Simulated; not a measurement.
# O3ClK, a composed functional: a self-consistent calculation at fixed positions

Program: an electronic-structure code (development build), plane waves with its own PAW datasets. The cell is strained, with displaced atoms. It was generated, and needn't be a real material.

## Input

Lengths are in Å, energies in eV and positions fractional. Keys for the starting density, mixing and convergence are left out.

```yaml
crystal:
  lattice:
    - [4.303187, -0.14548, -0.093508]
    - [0.215116, 4.038262, 0.044754]
    - [0.25599, 0.35301, 4.202201]
  atoms:
    - { symbol: O, position: [0.653041, 0.627625, 0.133764] }
    - { symbol: O, position: [0.148304, 0.616533, 0.623069] }
    - { symbol: O, position: [0.639671, 0.108302, 0.594303] }
    - { symbol: Cl, position: [0.462199, 0.482361, 0.47205] }
    - { symbol: K, position: [0.977091, 0.993834, 0.996867] }
kpoints:
  mp_grid: { grid: [3, 3, 3], shift: [0, 0, 0] }
magnetization:
  spin_polarized: false
scf:
  occupations: { method: fermi_dirac, width: 0.085 }
hamiltonian:
  pseudopotentials: { kind: paw }
  xc: { preset: r2scan0, exx: 0.162 }
basis:
  ecutwfc: 500
```

## Result

The hybrid ran on the mesh above. Its free energy and density were then corrected to a 4×5×4 mesh, by adding the change that an r2SCAN run showed between the two meshes.

- Free energy: -4321.4495 eV per cell, -864.2899 eV per atom (its zero depends on the PAW datasets)
- Valence electrons: 34
- k-points at the start of the run: 14
- Spin: not polarised

Electrons near each atom are the smooth valence density's integral over a sphere (radii in Å: O 0.95, Cl 1.28, K 1.40). The spheres may overlap, only waves up to 11 Å⁻¹ are summed, and the values aren't ionic charges.

| Atom | Electrons |
|---|---|
| O 1 | 5.63 |
| O 2 | 5.71 |
| O 3 | 5.56 |
| Cl 4 | 7.30 |
| K 5 | 8.08 |

Long-wave Fourier components of the smooth valence density, as the integral over the cell of the density times exp(-iG·r), in electrons:

| h k l | d, Å | Re | Im |
|---|---|---|---|
| 1 0 0 | 4.303 | -1.31 | 4.08 |
| 0 0 1 | 4.202 | -2.58 | 2.04 |
| 0 1 0 | 4.024 | -1.43 | 3.65 |
| 1 0 1 | 3.060 | 10.1 | 6.27 |
| 0 1 1 | 3.058 | 7.60 | 5.33 |
| 1 1 0 | 2.963 | 7.38 | 6.15 |
| 1 0 -1 | 2.956 | 3.42 | 0.84 |
| 1 -1 0 | 2.917 | 3.56 | 1.95 |
| 0 1 -1 | 2.775 | 3.29 | 0.30 |
| 1 1 1 | 2.538 | -6.00 | -7.82 |
| 1 -1 -1 | 2.450 | 11.4 | 6.41 |
| 1 -1 1 | 2.345 | 8.33 | -8.74 |
| 1 1 -1 | 2.320 | 8.11 | -8.36 |
| 2 0 0 | 2.152 | 2.10 | -7.85 |

This state isn't known to be the ground state.
